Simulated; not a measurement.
# Mo6Si2, PBEsol: a self-consistent calculation at fixed positions

Program: an electronic-structure code (development build), plane waves with its own PAW datasets. The cell is a crystal's, with a point defect. It was generated, and needn't be a real material.

## Input

Lengths are in Å, energies in eV and positions fractional. Keys for the starting density, mixing and convergence are left out.

```yaml
crystal:
  lattice:
    - [4.993647, 0.022113, -0.058614]
    - [0.022113, 4.874367, -0.06938]
    - [-0.058614, -0.06938, 4.861839]
  atoms:
    - { symbol: Mo, position: [0.258918, 0.994174, 0.509362], spin: 2, spin_axis: [-0.98156, -0.02519, -0.1895] }
    - { symbol: Si, position: [0.522606, 0.741589, 0.014745] }
    - { symbol: Mo, position: [0.761286, 0.986376, 0.506208], spin: 2, spin_axis: [0.98195, -0.10684, 0.15607] }
    - { symbol: Mo, position: [0.493485, 0.23052, 0.97657], spin: 2, spin_axis: [-0.03251, 0.80856, -0.58751] }
    - { symbol: Mo, position: [0.014124, 0.516162, 0.744202], spin: 2, spin_axis: [0.52932, 0.31187, -0.78902] }
    - { symbol: Mo, position: [0.996275, 0.515722, 0.235772], spin: 2, spin_axis: [0.05704, -0.80798, -0.58644] }
    - { symbol: Mo, position: [0.977335, 0.00614, 0.012876], spin: 2, spin_axis: [0.40301, 0.87261, 0.27593] }
    - { symbol: Si, position: [0.501495, 0.4937, 0.481995] }
kpoints:
  mp_grid: { grid: [4, 4, 4], shift: [0.0, 0.5, 0.0] }
magnetization:
  noncollinear: true
  spin_orbit: false
scf:
  occupations: { method: fermi_dirac }
hamiltonian:
  pseudopotentials: { kind: paw }
  xc: pbesol
basis:
  ecutwfc: 420
```

## Result

- Free energy: -30628.0537 eV per cell, -3828.5067 eV per atom (its zero depends on the PAW datasets)
- Energy extrapolated to zero smearing: -30627.9686 eV per cell
- Valence electrons: 92
- k-points at the start of the run: 64
- Spin: spinor wavefunctions, with every site's spin moment under 0.01 μB

Electrons near each atom are the smooth valence density's integral over a sphere (radii in Å: Mo 1.40, Si 1.40). The spheres may overlap, only waves up to 11 Å⁻¹ are summed, and the values aren't ionic charges.

| Atom | Electrons |
|---|---|
| Mo 1 | 12.96 |
| Si 2 | 3.72 |
| Mo 3 | 13.03 |
| Mo 4 | 12.94 |
| Mo 5 | 13.02 |
| Mo 6 | 13.08 |
| Mo 7 | 13.09 |
| Si 8 | 3.64 |

Long-wave Fourier components of the smooth valence density, as its integral over the cell times exp(-iG·r), in electrons:

| h k l | d, Å | Re | Im |
|---|---|---|---|
| 1 0 0 | 4.992 | 17.2 | 0.78 |
| 0 1 0 | 4.873 | 9.85 | -5.43 |
| 0 0 1 | 4.859 | 0.53 | 1.34 |
| 1 0 -1 | 3.524 | -1.09 | 2.90 |
| 1 1 0 | 3.502 | -9.14 | 10.7 |
| 0 1 -1 | 3.491 | -8.14 | -9.07 |
| 1 -1 0 | 3.473 | -7.27 | -7.10 |
| 1 0 1 | 3.442 | 1.64 | -0.56 |
| 0 1 1 | 3.393 | -5.40 | -7.97 |
| 1 1 -1 | 2.892 | 6.77 | 7.84 |
| 1 -1 1 | 2.830 | 5.54 | -5.79 |
| 1 -1 -1 | 2.820 | 4.33 | -4.07 |
| 1 1 1 | 2.793 | 3.11 | 6.06 |
| 2 0 0 | 2.496 | 13.3 | 2.87 |

This state isn't known to be the ground state.
